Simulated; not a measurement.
# Fe2Cr4O8, PBE +U: a self-consistent calculation at fixed positions

Program: an electronic-structure code (development build), plane waves with its own PAW datasets. The cell is a known structure type with other elements put in, at an estimated volume. It was generated, and needn't be a real material.

## Input

Lengths are in Å, energies in eV and positions fractional. Keys for the starting density, mixing and convergence are left out.

```yaml
crystal:
  lattice:
    - [0.0, 4.12304635, 4.12304635]
    - [4.12304635, 0.0, 4.12304635]
    - [4.12304635, 4.12304635, 0.0]
  atoms:
    - { symbol: Fe, position: [0.125, 0.125, 0.125] }
    - { symbol: Fe, position: [0.875, 0.875, 0.875] }
    - { symbol: Cr, position: [0.5, 0.5, 0.5] }
    - { symbol: Cr, position: [0.0, 0.5, 0.5] }
    - { symbol: Cr, position: [0.5, 0.5, 0.0] }
    - { symbol: Cr, position: [0.5, 0.0, 0.5] }
    - { symbol: O, position: [0.2621, 0.2621, 0.2621] }
    - { symbol: O, position: [0.2863, 0.7379, 0.7379] }
    - { symbol: O, position: [0.2621, 0.2621, 0.7137] }
    - { symbol: O, position: [0.7379, 0.2863, 0.7379] }
    - { symbol: O, position: [0.7137, 0.2621, 0.2621] }
    - { symbol: O, position: [0.7379, 0.7379, 0.7379] }
    - { symbol: O, position: [0.2621, 0.7137, 0.2621] }
    - { symbol: O, position: [0.7379, 0.7379, 0.2863] }
kpoints:
  mp_grid: { grid: [4, 4, 4], shift: [0.0, 0.0, 0.0] }
magnetization:
  spin_polarized: true
scf:
  occupations: { method: fermi_dirac }
hamiltonian:
  pseudopotentials: { kind: paw }
  xc: pbe
  hubbard:
    projectors: all-electron-ortho-atomic
    sites:
      - { species: Cr, l: d, u_eff: 4.71 }
      - { species: Fe, l: d, u_eff: 5.3 }
basis:
  ecutwfc: 420
```

## Result

- Free energy: -27001.9589 eV per cell, -1928.7114 eV per atom (its zero depends on the PAW datasets)
- Energy extrapolated to zero smearing: -27001.9589 eV per cell
- Valence electrons: 136
- k-points at the start of the run: 36 (the crystal's symmetry wasn't imposed)
- Spin: collinear
- Total spin moment of the cell: about 4.0 μB

Electrons near each atom are the smooth valence density's integral over a sphere (radii in Å: Fe 1.40, Cr 1.40, O 0.95). The spheres may overlap, only waves up to 11 Å⁻¹ are summed, and the values aren't ionic charges. The spin moments are the program's own, from other spheres that don't overlap.

| Atom | Electrons | Spin moment, μB |
|---|---|---|
| Fe 1 | 15.83 | -3.26 |
| Fe 2 | 15.83 | -3.26 |
| Cr 3 | 14.31 | 2.44 |
| Cr 4 | 14.31 | 2.44 |
| Cr 5 | 14.31 | 2.44 |
| Cr 6 | 14.31 | 2.44 |
| O 7 | 5.84 | -0.05 |
| O 8 | 5.84 | -0.05 |
| O 9 | 5.84 | -0.05 |
| O 10 | 5.84 | -0.05 |
| O 11 | 5.84 | -0.05 |
| O 12 | 5.84 | -0.05 |
| O 13 | 5.84 | -0.05 |
| O 14 | 5.84 | -0.05 |

Long-wave Fourier components of the smooth valence density, as its integral over the cell times exp(-iG·r), in electrons:

| h k l | d, Å | Re | Im |
|---|---|---|---|
| 0 0 1 | 4.761 | -8.76 | 0.00 |
| 0 1 0 | 4.761 | -8.76 | 0.00 |
| 1 0 0 | 4.761 | -8.76 | 0.00 |
| 1 1 1 | 4.761 | 8.76 | 0.00 |
| 0 1 -1 | 2.915 | 23.0 | 0.00 |
| 1 0 -1 | 2.915 | 23.2 | 0.00 |
| 1 1 2 | 2.915 | -23.2 | 0.00 |
| 1 2 1 | 2.915 | -23.2 | 0.00 |
| 1 -1 0 | 2.915 | 23.2 | 0.00 |
| 2 1 1 | 2.915 | -23.0 | 0.00 |
| 0 1 2 | 2.486 | -29.5 | 0.00 |
| 0 2 1 | 2.486 | -29.5 | 0.00 |
| 1 0 2 | 2.486 | -29.3 | 0.00 |
| 1 1 -1 | 2.486 | 29.3 | 0.00 |

This state isn't known to be the ground state.
